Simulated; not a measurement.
# Ba2Zn2S2F2, r2SCAN: a self-consistent calculation at fixed positions

Program: an electronic-structure code (development build), plane waves with its own PAW datasets. The cell is a known structure type with other elements put in, at an estimated volume. It was generated, and needn't be a real material.

## Input

Lengths are in Å, energies in eV and positions fractional. Keys for the starting density, mixing and convergence are left out.

```yaml
crystal:
  lattice:
    - [4.0128, 0.0, 0.0]
    - [2.0064, -6.509621, 0.0]
    - [0.0, 0.0, -6.196094]
  atoms:
    - { symbol: Ba, position: [0.39205, 0.2159, 0.75] }
    - { symbol: Ba, position: [0.60795, 0.7841, 0.25] }
    - { symbol: Zn, position: [0.09778, 0.80444, 0.75] }
    - { symbol: Zn, position: [0.90222, 0.19556, 0.25] }
    - { symbol: S, position: [0.69394, 0.61212, 0.75] }
    - { symbol: S, position: [0.30606, 0.38788, 0.25] }
    - { symbol: F, position: [0.0, 0.0, 0.0] }
    - { symbol: F, position: [0.0, 0.0, 0.5] }
kpoints:
  mp_grid: { grid: [5, 3, 3], shift: [0.5, 0.5, 0.0] }
magnetization:
  spin_polarized: false
scf:
  occupations: { method: fermi_dirac }
  lower_state_search: "off"
hamiltonian:
  pseudopotentials: { kind: paw }
  xc: r2scan
basis:
  ecutwfc: 500
```

## Result

- Free energy: -22019.4363 eV per cell, -2752.4295 eV per atom (its zero depends on the PAW datasets)
- Energy extrapolated to zero smearing: -22019.3782 eV per cell
- Valence electrons: 70
- k-points at the start of the run: 16
- Spin: not polarised

Electrons near each atom are the smooth valence density's integral over a sphere (radii in Å: Ba 1.40, Zn 1.40, S 1.32, F 0.96). The spheres may overlap, only waves up to 11 Å⁻¹ are summed, and the values aren't ionic charges.

| Atom | Electrons |
|---|---|
| Ba 1 | 7.39 |
| Ba 2 | 7.39 |
| Zn 3 | 11.54 |
| Zn 4 | 11.54 |
| S 5 | 5.38 |
| S 6 | 5.38 |
| F 7 | 6.76 |
| F 8 | 6.76 |

Long-wave Fourier components of the smooth valence density, as its integral over the cell times exp(-iG·r), in electrons:

| h k l | d, Å | Re | Im |
|---|---|---|---|
| 0 1 0 | 6.510 | 15.9 | 0.00 |
| 0 1 1 | 4.488 | -13.0 | 0.00 |
| 0 1 -1 | 4.488 | 13.0 | 0.00 |
| 1 0 0 | 3.835 | 17.2 | 0.00 |
| 1 1 0 | 3.835 | 17.2 | 0.00 |
| 1 0 1 | 3.261 | 9.29 | 0.00 |
| 1 0 -1 | 3.261 | -9.29 | 0.00 |
| 1 1 1 | 3.261 | -9.29 | 0.00 |
| 1 1 -1 | 3.261 | 9.29 | 0.00 |
| 0 2 0 | 3.255 | -8.43 | 0.00 |
| 0 0 2 | 3.098 | -18.9 | 0.00 |
| 1 2 0 | 2.946 | 13.8 | 0.00 |
| 1 -1 0 | 2.946 | 13.8 | 0.00 |
| 0 2 1 | 2.881 | -2.92 | 0.00 |

This state isn't known to be the ground state.
